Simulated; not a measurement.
# Ca2C2O6, a composed functional: a self-consistent calculation at fixed positions

Program: an electronic-structure code (development build), plane waves with its own PAW datasets. The cell matches entry 9016020 of the Crystallography Open Database, at 0.993 times its volume per atom.

## Input

Lengths are in Å, energies in eV and positions fractional. Keys for the starting density, mixing and convergence are left out.

```yaml
crystal:
  lattice:
    - [2.48284685, 1.43347275, 5.77420167]
    - [-2.48284685, 1.43347275, 5.77420167]
    - [0.0, -2.86694551, 5.77420167]
  atoms:
    - { symbol: Ca, position: [0.0, 0.0, 0.0] }
    - { symbol: Ca, position: [0.5, 0.5, 0.5] }
    - { symbol: C, position: [0.25, 0.25, 0.25] }
    - { symbol: C, position: [0.75, 0.75, 0.75] }
    - { symbol: O, position: [0.5012, 0.9988, 0.25] }
    - { symbol: O, position: [0.25, 0.5012, 0.9988] }
    - { symbol: O, position: [0.9988, 0.25, 0.5012] }
    - { symbol: O, position: [0.4988, 0.0012, 0.75] }
    - { symbol: O, position: [0.75, 0.4988, 0.0012] }
    - { symbol: O, position: [0.0012, 0.75, 0.4988] }
kpoints:
  mp_grid: { grid: [4, 4, 4], shift: [0.0, 0.0, 0.0] }
magnetization:
  spin_polarized: false
scf:
  occupations: { method: fermi_dirac }
  lower_state_search: "off"
hamiltonian:
  pseudopotentials: { kind: paw }
  xc: { exchange: r2scan, correlation: pbe }
basis:
  ecutwfc: 500
```

## Result

- Free energy: -7566.9895 eV per cell, -756.6989 eV per atom (its zero depends on the PAW datasets)
- Energy extrapolated to zero smearing: -7566.9895 eV per cell
- Valence electrons: 64
- k-points at the start of the run: 13
- Spin: not polarised

Electrons near each atom are the smooth valence density's integral over a sphere (radii in Å: Ca 1.40, C 1.06, O 0.95). The spheres may overlap, only waves up to 11 Å⁻¹ are summed, and the values aren't ionic charges.

| Atom | Electrons |
|---|---|
| Ca 1 | 8.46 |
| Ca 2 | 8.46 |
| C 3 | 6.45 |
| C 4 | 6.45 |
| O 5 | 6.10 |
| O 6 | 6.10 |
| O 7 | 6.10 |
| O 8 | 6.10 |
| O 9 | 6.10 |
| O 10 | 6.10 |

Long-wave Fourier components of the smooth valence density, as its integral over the cell times exp(-iG·r), in electrons:

| h k l | d, Å | Re | Im |
|---|---|---|---|
| 0 1 1 | 3.852 | -1.63 | 0.00 |
| 1 0 1 | 3.852 | -1.63 | 0.00 |
| 1 1 0 | 3.852 | -1.63 | 0.00 |
| 1 2 1 | 3.051 | 24.4 | 0.00 |
| 2 1 1 | 3.051 | 24.4 | 0.00 |
| 1 1 2 | 3.051 | 24.4 | 0.00 |
| 2 2 2 | 2.887 | -19.7 | 0.00 |
| 1 -1 0 | 2.483 | 4.44 | 0.00 |
| 0 1 -1 | 2.483 | 4.44 | 0.00 |
| 1 0 -1 | 2.483 | 4.44 | 0.00 |
| 0 1 2 | 2.281 | -14.6 | 0.00 |
| 0 2 1 | 2.281 | 14.6 | 0.00 |
| 1 2 0 | 2.281 | -14.6 | 0.00 |
| 2 0 1 | 2.281 | -14.6 | 0.00 |

This state isn't known to be the ground state.
